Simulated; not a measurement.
# Ru2PrGe2, PBE: a self-consistent calculation at fixed positions

Program: an electronic-structure code (development build), plane waves with its own PAW datasets. The cell matches entry 1538019 of the Crystallography Open Database, at 1.032 times its volume per atom.

## Input

Lengths are in Å, energies in eV and positions fractional. Keys for the starting density, mixing and convergence are left out.

```yaml
crystal:
  lattice:
    - [0.0, 4.308204, 0.0]
    - [4.308204, 0.0, 0.0]
    - [2.154102, 2.154102, -5.064135]
  atoms:
    - { symbol: Ru, position: [0.75, 0.25, 0.5] }
    - { symbol: Ru, position: [0.25, 0.75, 0.5] }
    - { symbol: Pr, position: [0.0, 0.0, 0.0] }
    - { symbol: Ge, position: [0.375, 0.375, 0.25] }
    - { symbol: Ge, position: [0.625, 0.625, 0.75] }
kpoints:
  mp_grid: { grid: [5, 5, 4], shift: [0.5, 0.5, 0.5] }
magnetization:
  spin_polarized: false
scf:
  occupations: { method: fermi_dirac }
  lower_state_search: "off"
hamiltonian:
  pseudopotentials: { kind: paw }
  xc: pbe
basis:
  ecutwfc: 420
```

## Result

- Free energy: -27284.5231 eV per cell, -5456.9046 eV per atom (its zero depends on the PAW datasets)
- Energy extrapolated to zero smearing: -27284.2995 eV per cell
- Valence electrons: 73
- k-points at the start of the run: 30
- Spin: not polarised

Electrons near each atom are the smooth valence density's integral over a sphere (radii in Å: Ru 1.40, Pr 1.40, Ge 1.40). The spheres may overlap, only waves up to 11 Å⁻¹ are summed, and the values aren't ionic charges.

| Atom | Electrons |
|---|---|
| Ru 1 | 15.22 |
| Ru 2 | 15.22 |
| Pr 3 | 10.37 |
| Ge 4 | 13.35 |
| Ge 5 | 13.35 |

Long-wave Fourier components of the smooth valence density, as its integral over the cell times exp(-iG·r), in electrons:

| h k l | d, Å | Re | Im |
|---|---|---|---|
| 0 0 1 | 5.064 | -17.3 | 0.00 |
| 0 1 0 | 3.965 | -7.95 | 0.00 |
| 0 1 1 | 3.965 | -7.95 | 0.00 |
| 1 0 0 | 3.965 | -7.95 | 0.00 |
| 1 0 1 | 3.965 | -7.95 | 0.00 |
| 1 1 1 | 3.046 | 5.57 | 0.00 |
| 1 -1 0 | 3.046 | 5.57 | 0.00 |
| 0 1 2 | 2.657 | 17.3 | 0.00 |
| 0 1 -1 | 2.657 | 17.3 | 0.00 |
| 1 0 2 | 2.657 | 17.3 | 0.00 |
| 1 0 -1 | 2.657 | 17.3 | 0.00 |
| 1 1 0 | 2.610 | 21.1 | 0.00 |
| 1 1 2 | 2.610 | 21.1 | 0.00 |
| 1 -1 1 | 2.610 | 21.1 | 0.00 |

This state isn't known to be the ground state.
